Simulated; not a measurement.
# Hf2Ge4, PBE: a self-consistent calculation at fixed positions

Program: an electronic-structure code (development build), plane waves with its own PAW datasets. The cell matches entry 2310673 of the Crystallography Open Database, at 1.021 times its volume per atom.

## Input

Lengths are in Å, energies in eV and positions fractional. Keys for the starting density, mixing and convergence are left out.

```yaml
crystal:
  lattice:
    - [3.841533, 0.0, 0.0]
    - [1.920767, -7.553384, 0.0]
    - [0.0, 0.0, -3.805689]
  atoms:
    - { symbol: Hf, position: [0.106, 0.788, 0.75] }
    - { symbol: Hf, position: [0.894, 0.212, 0.25] }
    - { symbol: Ge, position: [0.75, 0.5, 0.75] }
    - { symbol: Ge, position: [0.25, 0.5, 0.25] }
    - { symbol: Ge, position: [0.441, 0.118, 0.75] }
    - { symbol: Ge, position: [0.559, 0.882, 0.25] }
kpoints:
  mp_grid: { grid: [5, 3, 5], shift: [0.0, 0.5, 0.5] }
magnetization:
  spin_polarized: false
scf:
  occupations: { method: fermi_dirac }
  lower_state_search: "off"
hamiltonian:
  pseudopotentials: { kind: paw }
  xc: pbe
basis:
  ecutwfc: 420
```

## Result

- Free energy: -48625.4078 eV per cell, -8104.2346 eV per atom (its zero depends on the PAW datasets)
- Energy extrapolated to zero smearing: -48625.3650 eV per cell
- Valence electrons: 108
- k-points at the start of the run: 24
- Spin: not polarised

Electrons near each atom are the smooth valence density's integral over a sphere (radii in Å: Hf 1.40, Ge 1.40). The spheres may overlap, only waves up to 11 Å⁻¹ are summed, and the values aren't ionic charges.

| Atom | Electrons |
|---|---|
| Hf 1 | 24.00 |
| Hf 2 | 24.00 |
| Ge 3 | 13.06 |
| Ge 4 | 13.06 |
| Ge 5 | 13.14 |
| Ge 6 | 13.14 |

Long-wave Fourier components of the smooth valence density, as its integral over the cell times exp(-iG·r), in electrons:

| h k l | d, Å | Re | Im |
|---|---|---|---|
| 0 1 0 | 7.553 | 4.52 | 0.00 |
| 0 2 0 | 3.777 | -11.6 | 0.00 |
| 1 0 0 | 3.723 | 10.8 | 0.00 |
| 1 1 0 | 3.723 | 10.8 | 0.00 |
| 0 1 1 | 3.399 | -22.4 | 0.00 |
| 0 1 -1 | 3.399 | 22.4 | 0.00 |
| 1 2 0 | 3.054 | -23.2 | 0.00 |
| 1 -1 0 | 3.054 | -23.2 | 0.00 |
| 0 2 1 | 2.681 | 3.39 | 0.00 |
| 0 2 -1 | 2.681 | -3.39 | 0.00 |
| 1 0 1 | 2.661 | 8.17 | 0.00 |
| 1 0 -1 | 2.661 | -8.17 | 0.00 |
| 1 1 1 | 2.661 | -8.17 | 0.00 |
| 1 1 -1 | 2.661 | 8.17 | 0.00 |

This state isn't known to be the ground state.
